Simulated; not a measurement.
# Mg2Ti2O6, revPBE +U: a self-consistent calculation at fixed positions

Program: an electronic-structure code (development build), plane waves with its own PAW datasets. The cell matches entry 9011261 of the Crystallography Open Database, at 0.990 times its volume per atom.

## Input

Lengths are in Å, energies in eV and positions fractional. Keys for the starting density, mixing and convergence are left out.

```yaml
crystal:
  lattice:
    - [2.51877783, 1.45421776, 4.61728265]
    - [-2.51877783, 1.45421776, 4.61728265]
    - [0.0, -2.90843551, 4.61728265]
  atoms:
    - { symbol: Mg, position: [0.3557, 0.3557, 0.3557] }
    - { symbol: Mg, position: [0.6443, 0.6443, 0.6443] }
    - { symbol: Ti, position: [0.1451, 0.1451, 0.1451] }
    - { symbol: Ti, position: [0.8549, 0.8549, 0.8549] }
    - { symbol: O, position: [0.56226, 0.9519, 0.22489] }
    - { symbol: O, position: [0.22489, 0.56226, 0.9519] }
    - { symbol: O, position: [0.9519, 0.22489, 0.56226] }
    - { symbol: O, position: [0.43774, 0.0481, 0.77511] }
    - { symbol: O, position: [0.77511, 0.43774, 0.0481] }
    - { symbol: O, position: [0.0481, 0.77511, 0.43774] }
kpoints:
  mp_grid: { grid: [4, 4, 4], shift: [0.5, 0.5, 0.5] }
magnetization:
  spin_polarized: false
scf:
  occupations: { method: fermi_dirac, width: 0.0296 }
  lower_state_search: "off"
hamiltonian:
  pseudopotentials: { kind: paw }
  xc: revpbe
  hubbard:
    projectors: all-electron-ortho-atomic
    sites: [{ species: Ti, l: d, u: 4.46, j: 0.7 }]
basis:
  ecutwfc: 420
```

## Result

- Free energy: -12277.2719 eV per cell, -1227.7272 eV per atom (its zero depends on the PAW datasets)
- Energy extrapolated to zero smearing: -12277.2719 eV per cell
- Valence electrons: 80
- k-points at the start of the run: 12
- Spin: not polarised

Electrons near each atom are the smooth valence density's integral over a sphere (radii in Å: Mg 1.40, Ti 1.40, O 0.95). The spheres may overlap, only waves up to 11 Å⁻¹ are summed, and the values aren't ionic charges.

| Atom | Electrons |
|---|---|
| Mg 1 | 9.63 |
| Mg 2 | 9.63 |
| Ti 3 | 12.07 |
| Ti 4 | 12.07 |
| O 5 | 5.82 |
| O 6 | 5.82 |
| O 7 | 5.82 |
| O 8 | 5.82 |
| O 9 | 5.82 |
| O 10 | 5.82 |

Eigenvalues of the Hubbard occupation matrices (for one spin):

- Ti 3 3d: 0.16 0.16 0.16 0.30 0.30
- Ti 4 3d: 0.16 0.16 0.16 0.30 0.30

Long-wave Fourier components of the smooth valence density, as its integral over the cell times exp(-iG·r), in electrons:

| h k l | d, Å | Re | Im |
|---|---|---|---|
| 1 1 1 | 4.617 | -4.01 | 0.00 |
| 0 0 1 | 4.161 | 2.80 | 0.00 |
| 0 1 0 | 4.161 | 2.80 | 0.00 |
| 1 0 0 | 4.161 | 2.80 | 0.00 |
| 0 1 1 | 3.691 | -11.0 | 0.00 |
| 1 0 1 | 3.691 | -11.0 | 0.00 |
| 1 1 0 | 3.691 | -11.0 | 0.00 |
| 1 1 2 | 2.712 | -21.0 | 0.00 |
| 1 2 1 | 2.712 | -21.0 | 0.00 |
| 2 1 1 | 2.712 | -21.0 | 0.00 |
| 0 1 -1 | 2.519 | 13.9 | 0.00 |
| 1 0 -1 | 2.519 | 13.9 | 0.00 |
| 1 -1 0 | 2.519 | 13.9 | 0.00 |
| 1 2 2 | 2.339 | -0.59 | 0.00 |

This state isn't known to be the ground state.
